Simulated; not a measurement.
# Ir4Se8Tb4, PBE: a self-consistent calculation at fixed positions

Program: an electronic-structure code (development build), plane waves with its own PAW datasets. The cell is a known structure type with other elements put in, then strained and with its atoms displaced. It was generated, and needn't be a real material.

## Input

Lengths are in Å, energies in eV and positions fractional. Keys for the starting density, mixing and convergence are left out.

```yaml
crystal:
  lattice:
    - [0.001399, -0.024093, 9.56147]
    - [4.826596, -0.049211, 0.000676]
    - [2.320495, 8.638063, -4.802193]
  atoms:
    - { symbol: Ir, position: [0.330202, 0.38411, 0.278171] }
    - { symbol: Ir, position: [0.12835, 0.661896, 0.736451] }
    - { symbol: Ir, position: [0.606039, 0.715421, 0.697787] }
    - { symbol: Ir, position: [0.926966, 0.34544, 0.305062] }
    - { symbol: Se, position: [0.655013, 0.185313, 0.601014] }
    - { symbol: Se, position: [0.056596, 0.799888, 0.412816] }
    - { symbol: Se, position: [0.360894, 0.745711, 0.382424] }
    - { symbol: Se, position: [0.975878, 0.181865, 0.586229] }
    - { symbol: Se, position: [0.575157, 0.449212, 0.159112] }
    - { symbol: Se, position: [0.41487, 0.653673, 0.862461] }
    - { symbol: Tb, position: [0.234149, 0.023954, 0.006106] }
    - { symbol: Tb, position: [0.71624, 0.036988, 0.974919] }
    - { symbol: Se, position: [0.051381, 0.467799, 0.131421] }
    - { symbol: Se, position: [0.920523, 0.589095, 0.852365] }
    - { symbol: Tb, position: [0.741987, 0.84615, 0.433624] }
    - { symbol: Tb, position: [0.293778, 0.211826, 0.566717] }
kpoints:
  mp_grid: { grid: [2, 4, 2], shift: [0.5, 0.5, 0.5] }
magnetization:
  spin_polarized: false
scf:
  occupations: { method: fermi_dirac }
  lower_state_search: "off"
hamiltonian:
  pseudopotentials: { kind: paw }
  xc: pbe
basis:
  ecutwfc: 420
```

## Result

- Free energy: -131255.3937 eV per cell, -8203.4621 eV per atom (its zero depends on the PAW datasets)
- Energy extrapolated to zero smearing: -131253.5646 eV per cell
- Valence electrons: 272
- k-points at the start of the run: 8
- Spin: not polarised

Electrons near each atom are the smooth valence density's integral over a sphere (radii in Å: Ir 1.40, Se 1.40, Tb 1.40). The spheres may overlap, only waves up to 11 Å⁻¹ are summed, and the values aren't ionic charges.

| Atom | Electrons |
|---|---|
| Ir 1 | 16.12 |
| Ir 2 | 15.80 |
| Ir 3 | 15.78 |
| Ir 4 | 15.80 |
| Se 5 | 15.00 |
| Se 6 | 14.95 |
| Se 7 | 15.27 |
| Se 8 | 15.03 |
| Se 9 | 14.87 |
| Se 10 | 15.04 |
| Tb 11 | 16.70 |
| Tb 12 | 16.72 |
| Se 13 | 15.25 |
| Se 14 | 15.00 |
| Tb 15 | 16.77 |
| Tb 16 | 16.79 |

Long-wave Fourier components of the smooth valence density, as its integral over the cell times exp(-iG·r), in electrons:

| h k l | d, Å | Re | Im |
|---|---|---|---|
| 0 0 1 | 8.649 | -23.9 | 0.90 |
| 1 0 -1 | 8.386 | 5.06 | 3.18 |
| 1 0 0 | 8.350 | 9.53 | -8.61 |
| 1 0 -2 | 4.949 | -2.38 | -0.90 |
| 1 0 1 | 4.927 | -15.8 | -6.83 |
| 2 0 -1 | 4.781 | -20.5 | -5.09 |
| 0 1 0 | 4.674 | -16.6 | 9.50 |
| 0 1 1 | 4.623 | -38.2 | 20.1 |
| 0 0 2 | 4.325 | 6.95 | 7.19 |
| 1 1 0 | 4.309 | -2.92 | 5.95 |
| 1 -1 -1 | 4.308 | -15.1 | -2.99 |
| 2 0 -2 | 4.193 | 20.1 | 3.75 |
| 2 0 0 | 4.175 | -3.94 | -6.95 |
| 1 1 -1 | 3.889 | -2.55 | -3.46 |

This state isn't known to be the ground state.
